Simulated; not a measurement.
# Rh2Be, r2SCAN with spin-orbit coupling: a self-consistent calculation at fixed positions

Program: an electronic-structure code (development build), plane waves with its own PAW datasets. The cell is a known structure type with other elements put in, then strained and with its atoms displaced. It was generated, and needn't be a real material.

## Input

Lengths are in Å, energies in eV and positions fractional. Keys for the starting density, mixing and convergence are left out.

```yaml
crystal:
  lattice:
    - [-0.010376, 3.515062, -0.035761]
    - [3.492896, -0.010376, 0.11735]
    - [1.604543, 1.794006, -3.957805]
  atoms:
    - { symbol: Rh, position: [0.806732, 0.280711, 0.486354], spin: 1, spin_axis: [0.10508, -0.23843, 0.96546] }
    - { symbol: Rh, position: [0.266213, 0.780051, 0.498376], spin: 1, spin_axis: [0.10508, -0.23843, 0.96546] }
    - { symbol: Be, position: [0.976738, 0.98789, 0.002828] }
kpoints:
  mp_grid: { grid: [6, 6, 5], shift: [0.5, 0.5, 0.5] }
magnetization:
  noncollinear: true
  spin_orbit: true
scf:
  occupations: { method: fermi_dirac, width: 0.0969 }
hamiltonian:
  pseudopotentials: { kind: paw_fr }
  xc: r2scan
basis:
  ecutwfc: 500
```

## Result

- Free energy: -12908.2609 eV per cell, -4302.7536 eV per atom (its zero depends on the PAW datasets)
- Energy extrapolated to zero smearing: -12908.2177 eV per cell
- Valence electrons: 36
- k-points at the start of the run: 180
- Spin: spinor wavefunctions
- Total spin moment of the cell: about (0.1, -0.3, 1.1) μB

Electrons near each atom are the smooth valence density's integral over a sphere (radii in Å: Rh 1.40, Be 1.31). The spheres may overlap, only waves up to 11 Å⁻¹ are summed, and the values aren't ionic charges. The spin moments are the program's own, under a smooth weight round each atom that overlaps its neighbours', so an atom can show some of a neighbour's spin and they needn't add up to the total.

| Atom | Electrons | Spin moment (x, y, z), μB |
|---|---|---|
| Rh 1 | 16.40 | 0.06, -0.14, 0.56 |
| Rh 2 | 16.42 | 0.06, -0.14, 0.55 |
| Be 3 | 1.56 | 0.00, 0.01, -0.03 |

Long-wave Fourier components of the smooth valence density, as its integral over the cell times exp(-iG·r), in electrons:

| h k l | d, Å | Re | Im |
|---|---|---|---|
| 0 0 1 | 3.991 | -24.8 | -1.26 |
| 0 1 0 | 3.278 | 0.56 | 0.06 |
| 1 0 1 | 3.241 | -1.44 | 0.45 |
| 1 0 0 | 3.193 | 3.32 | -0.55 |
| 0 1 1 | 3.119 | -0.30 | 0.15 |
| 1 -1 0 | 2.481 | -17.4 | 0.70 |
| 1 1 1 | 2.469 | -16.2 | 6.50 |
| 0 1 -1 | 2.188 | 0.56 | -0.13 |
| 1 -1 1 | 2.169 | 15.0 | 0.15 |
| 1 0 2 | 2.142 | 0.74 | -0.11 |
| 1 1 0 | 2.132 | 13.3 | -5.90 |
| 1 0 -1 | 2.101 | -2.37 | 0.66 |
| 1 1 2 | 2.069 | 13.3 | -4.44 |
| 1 -1 -1 | 2.051 | 13.6 | -1.17 |

This state isn't known to be the ground state.
